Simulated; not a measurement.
# HGeSrGa, r2SCAN: a self-consistent calculation at fixed positions

Program: an electronic-structure code (development build), plane waves with its own PAW datasets. The cell matches entry 4124021 of the Crystallography Open Database, at 0.991 times its volume per atom.

## Input

Lengths are in Å, energies in eV and positions fractional. Keys for the starting density, mixing and convergence are left out.

```yaml
crystal:
  lattice:
    - [2.118584, 3.669495, 0.0]
    - [-2.118584, 3.669495, 0.0]
    - [0.0, 0.0, 5.005307]
  atoms:
    - { symbol: H, position: [0.6667, 0.6666, 0.9067] }
    - { symbol: Ge, position: [0.3333, 0.3334, 0.4352] }
    - { symbol: Sr, position: [0.0, 0.0, 0.0] }
    - { symbol: Ga, position: [0.6667, 0.6666, 0.5567] }
kpoints:
  mp_grid: { grid: [5, 5, 4], shift: [0.0, 0.0, 0.0] }
magnetization:
  spin_polarized: false
scf:
  occupations: { method: fermi_dirac }
  lower_state_search: "off"
hamiltonian:
  pseudopotentials: { kind: paw }
  xc: r2scan
basis:
  ecutwfc: 500
```

## Result

- Free energy: -11666.5484 eV per cell, -2916.6371 eV per atom (its zero depends on the PAW datasets)
- Energy extrapolated to zero smearing: -11666.5479 eV per cell
- Valence electrons: 38
- k-points at the start of the run: 33
- Spin: not polarised

Electrons near each atom are the smooth valence density's integral over a sphere (radii in Å: H 0.66, Ge 1.40, Sr 1.40, Ga 1.40). The spheres may overlap, only waves up to 11 Å⁻¹ are summed, and the values aren't ionic charges.

| Atom | Electrons |
|---|---|
| H 1 | 0.69 |
| Ge 2 | 13.10 |
| Sr 3 | 8.03 |
| Ga 4 | 12.23 |

Long-wave Fourier components of the smooth valence density, as its integral over the cell times exp(-iG·r), in electrons:

| h k l | d, Å | Re | Im |
|---|---|---|---|
| 0 0 1 | 5.005 | -13.7 | -0.41 |
| 0 1 0 | 3.670 | -5.22 | -0.01 |
| 1 1 0 | 3.670 | -5.21 | 0.01 |
| 1 0 0 | 3.670 | -5.21 | -0.01 |
| 0 1 1 | 2.959 | 6.47 | 1.01 |
| 0 1 -1 | 2.959 | 19.3 | 0.70 |
| 1 1 1 | 2.959 | 19.3 | -0.70 |
| 1 1 -1 | 2.959 | 6.46 | -1.01 |
| 1 0 1 | 2.959 | 6.46 | 1.01 |
| 1 0 -1 | 2.959 | 19.3 | 0.70 |
| 0 0 2 | 2.503 | 15.9 | 1.48 |
| 1 2 0 | 2.119 | 18.0 | 0.00 |
| 1 -1 0 | 2.119 | 18.0 | 0.00 |
| 2 1 0 | 2.119 | 18.0 | 0.00 |

This state isn't known to be the ground state.
